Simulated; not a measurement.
# V2F6, PBE +U: a self-consistent calculation at fixed positions

Program: an electronic-structure code (development build), plane waves with its own PAW datasets. The cell is a known structure type with other elements put in, at an estimated volume. It was generated, and needn't be a real material.

## Input

Lengths are in Å, energies in eV and positions fractional. Keys for the starting density, mixing and convergence are left out.

```yaml
crystal:
  lattice:
    - [0.0, 3.84712756, 3.84712756]
    - [3.84712756, 0.0, 3.84712756]
    - [3.84712756, 3.84712756, 0.0]
  symmetry: { detect: false, time_reversal: true }
  atoms:
    - { symbol: V, position: [0.0, 0.0, 0.0], spin: 2.0 }
    - { symbol: V, position: [0.5, 0.5, 0.5], spin: -2.0 }
    - { symbol: F, position: [0.75, 0.25, 0.25] }
    - { symbol: F, position: [0.25, 0.75, 0.75] }
    - { symbol: F, position: [0.25, 0.75, 0.25] }
    - { symbol: F, position: [0.75, 0.25, 0.75] }
    - { symbol: F, position: [0.25, 0.25, 0.75] }
    - { symbol: F, position: [0.75, 0.75, 0.25] }
kpoints:
  mp_grid: { grid: [4, 4, 4], shift: [0.0, 0.0, 0.0] }
magnetization:
  spin_polarized: true
scf:
  occupations: { method: fermi_dirac }
  lower_state_search: "off"
hamiltonian:
  pseudopotentials: { kind: paw }
  xc: pbe
  hubbard:
    projectors: all-electron-ortho-atomic
    sites: [{ l: d, u_eff: 5.11, site: 0 }, { l: d, u_eff: 5.11, site: 1 }]
basis:
  ecutwfc: 420
```

## Result

- Free energy: -10676.0961 eV per cell, -1334.5120 eV per atom (its zero depends on the PAW datasets)
- Energy extrapolated to zero smearing: -10676.0961 eV per cell
- Valence electrons: 68
- k-points at the start of the run: 36
- Spin: collinear
- Total spin moment of the cell: about 0.0 μB

Electrons near each atom are the smooth valence density's integral over a sphere (radii in Å: V 1.40, F 0.96). The spheres may overlap, only waves up to 11 Å⁻¹ are summed, and the values aren't ionic charges. The spin moments are the program's own, from other spheres that don't overlap.

| Atom | Electrons | Spin moment, μB |
|---|---|---|
| V 1 | 12.90 | 1.52 |
| V 2 | 12.90 | -1.52 |
| F 3 | 6.79 | 0.00 |
| F 4 | 6.79 | 0.00 |
| F 5 | 6.79 | 0.00 |
| F 6 | 6.79 | 0.00 |
| F 7 | 6.79 | 0.00 |
| F 8 | 6.79 | 0.00 |

Long-wave Fourier components of the smooth valence density, as the integral over the cell of the density times exp(-iG·r), in electrons:

| h k l | d, Å | Re | Im |
|---|---|---|---|
| 0 0 1 | 4.442 | -0.04 | 0.00 |
| 1 0 0 | 4.442 | 0.04 | 0.00 |
| 0 1 1 | 3.847 | 30.8 | 0.00 |
| 1 0 1 | 3.847 | 30.8 | 0.00 |
| 1 1 0 | 3.847 | 30.8 | 0.00 |
| 0 1 -1 | 2.720 | 4.75 | 0.00 |
| 1 0 -1 | 2.720 | 4.87 | 0.00 |
| 1 1 2 | 2.720 | 4.75 | 0.00 |
| 1 2 1 | 2.720 | 4.64 | 0.00 |
| 1 -1 0 | 2.720 | 4.75 | 0.00 |
| 2 1 1 | 2.720 | 4.75 | 0.00 |
| 0 1 2 | 2.320 | -0.06 | 0.00 |
| 0 2 1 | 2.320 | 0.07 | 0.00 |
| 1 0 2 | 2.320 | -0.13 | 0.00 |

This state isn't known to be the ground state.
